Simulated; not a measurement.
# HfAu, a composed functional: a self-consistent calculation at fixed positions

Program: an electronic-structure code (development build), plane waves with its own PAW datasets. The cell is a crystal's, with a point defect. It was generated, and needn't be a real material.

## Input

Lengths are in Å, energies in eV and positions fractional. Keys for the starting density, mixing and convergence are left out.

```yaml
crystal:
  lattice:
    - [-0.000866, 3.194569, -0.045516]
    - [3.258797, -0.000866, 0.03416]
    - [1.567613, 1.6786, -5.815682]
  atoms:
    - { symbol: Hf, position: [0.651996, 0.66941, 0.681654] }
    - { symbol: Au, position: [0.962857, 0.941961, 0.042431] }
kpoints:
  mp_grid: { grid: [6, 6, 3], shift: [0.0, 0.0, 0.0] }
magnetization:
  spin_polarized: false
scf:
  occupations: { method: fermi_dirac, width: 0.0913 }
  lower_state_search: "off"
hamiltonian:
  pseudopotentials: { kind: paw }
  xc: { exchange: r2scan, correlation: pbe }
basis:
  ecutwfc: 500
```

## Result

- Free energy: -28890.8519 eV per cell, -14445.4259 eV per atom (its zero depends on the PAW datasets)
- Energy extrapolated to zero smearing: -28890.8218 eV per cell
- Valence electrons: 45
- k-points at the start of the run: 56
- Spin: not polarised

Electrons near each atom are the smooth valence density's integral over a sphere (radii in Å: Hf 1.40, Au 1.40). The spheres may overlap, only waves up to 11 Å⁻¹ are summed, and the values aren't ionic charges.

| Atom | Electrons |
|---|---|
| Hf 1 | 23.65 |
| Au 2 | 17.72 |

Long-wave Fourier components of the smooth valence density, as its integral over the cell times exp(-iG·r), in electrons:

| h k l | d, Å | Re | Im |
|---|---|---|---|
| 0 0 1 | 5.807 | 6.48 | 16.4 |
| 0 1 0 | 3.154 | 2.79 | 19.8 |
| 0 1 1 | 3.120 | 1.56 | -12.9 |
| 1 0 1 | 3.102 | 3.23 | -15.5 |
| 1 0 0 | 3.057 | 1.52 | 16.8 |
| 0 0 2 | 2.904 | -1.38 | -18.6 |
| 0 1 -1 | 2.519 | 23.2 | 6.96 |
| 1 0 2 | 2.499 | 24.4 | -4.32 |
| 0 1 2 | 2.467 | 24.2 | -4.64 |
| 1 0 -1 | 2.430 | 22.9 | 7.23 |
| 1 -1 0 | 2.281 | 22.3 | 0.37 |
| 1 1 1 | 2.281 | 22.0 | 2.55 |
| 1 -1 1 | 2.149 | 0.58 | 8.16 |
| 1 1 2 | 2.127 | 2.61 | 12.4 |

This state isn't known to be the ground state.
